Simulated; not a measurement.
# CrF6Mg, r2SCAN +U: a self-consistent calculation at fixed positions

Program: an electronic-structure code (development build), plane waves with its own PAW datasets. The cell matches entry 1525281 of the Crystallography Open Database, at 1.009 times its volume per atom.

## Input

Lengths are in Å, energies in eV and positions fractional. Keys for the starting density, mixing and convergence are left out.

```yaml
crystal:
  lattice:
    - [2.55278462, 1.47385579, 4.3935374]
    - [-2.55278462, 1.47385579, 4.3935374]
    - [0.0, -2.94770156, 4.3935374]
  atoms:
    - { symbol: Cr, position: [0.0, 0.0, 0.0] }
    - { symbol: F, position: [0.245, 0.655, 0.86] }
    - { symbol: F, position: [0.86, 0.245, 0.655] }
    - { symbol: F, position: [0.655, 0.86, 0.245] }
    - { symbol: F, position: [0.755, 0.345, 0.14] }
    - { symbol: F, position: [0.14, 0.755, 0.345] }
    - { symbol: F, position: [0.345, 0.14, 0.755] }
    - { symbol: Mg, position: [0.5, 0.5, 0.5] }
kpoints:
  mp_grid: { grid: [4, 4, 4], shift: [0.0, 0.0, 0.0] }
magnetization:
  spin_polarized: true
scf:
  occupations: { method: fermi_dirac, width: 0.1081 }
hamiltonian:
  pseudopotentials: { kind: paw }
  xc: r2scan
  hubbard:
    projectors: all-electron-ortho-atomic
    sites: [{ species: Cr, l: d, u_eff: 2.44 }]
basis:
  ecutwfc: 500
```

## Result

- Free energy: -10173.6797 eV per cell, -1271.7100 eV per atom (its zero depends on the PAW datasets)
- Energy extrapolated to zero smearing: -10173.6791 eV per cell
- Valence electrons: 66
- k-points at the start of the run: 14
- Spin: collinear
- Total spin moment of the cell: about 2.0 μB

Electrons near each atom are the smooth valence density's integral over a sphere (radii in Å: Cr 1.40, F 0.96, Mg 1.40). The spheres may overlap, only waves up to 11 Å⁻¹ are summed, and the values aren't ionic charges. The spin moments are the program's own, from other spheres that don't overlap.

| Atom | Electrons | Spin moment, μB |
|---|---|---|
| Cr 1 | 14.64 | 1.71 |
| F 2 | 6.76 | -0.01 |
| F 3 | 6.76 | -0.01 |
| F 4 | 6.76 | -0.01 |
| F 5 | 6.76 | -0.01 |
| F 6 | 6.76 | -0.01 |
| F 7 | 6.76 | -0.01 |
| Mg 8 | 9.95 | 0.00 |

Eigenvalues of the Hubbard occupation matrices (spin up; spin down):

- Cr 1 3d: 0.28 0.33 0.33 0.96 0.96; 0.13 0.13 0.17 0.27 0.27

Long-wave Fourier components of the smooth valence density, as its integral over the cell times exp(-iG·r), in electrons:

| h k l | d, Å | Re | Im |
|---|---|---|---|
| 1 1 1 | 4.394 | 5.23 | 0.00 |
| 0 0 1 | 4.192 | 4.06 | 0.00 |
| 0 1 0 | 4.192 | 4.06 | 0.00 |
| 1 0 0 | 4.192 | 4.06 | 0.00 |
| 0 1 1 | 3.672 | 24.8 | 0.00 |
| 1 0 1 | 3.672 | 24.8 | 0.00 |
| 1 1 0 | 3.672 | 24.8 | 0.00 |
| 1 1 2 | 2.642 | 8.97 | 0.00 |
| 1 2 1 | 2.642 | 8.97 | 0.00 |
| 2 1 1 | 2.642 | 8.97 | 0.00 |
| 1 -1 0 | 2.553 | 1.57 | 0.00 |
| 0 1 -1 | 2.553 | 1.57 | 0.00 |
| 1 0 -1 | 2.553 | 1.57 | 0.00 |
| 1 2 2 | 2.264 | 0.88 | 0.00 |

This state isn't known to be the ground state.
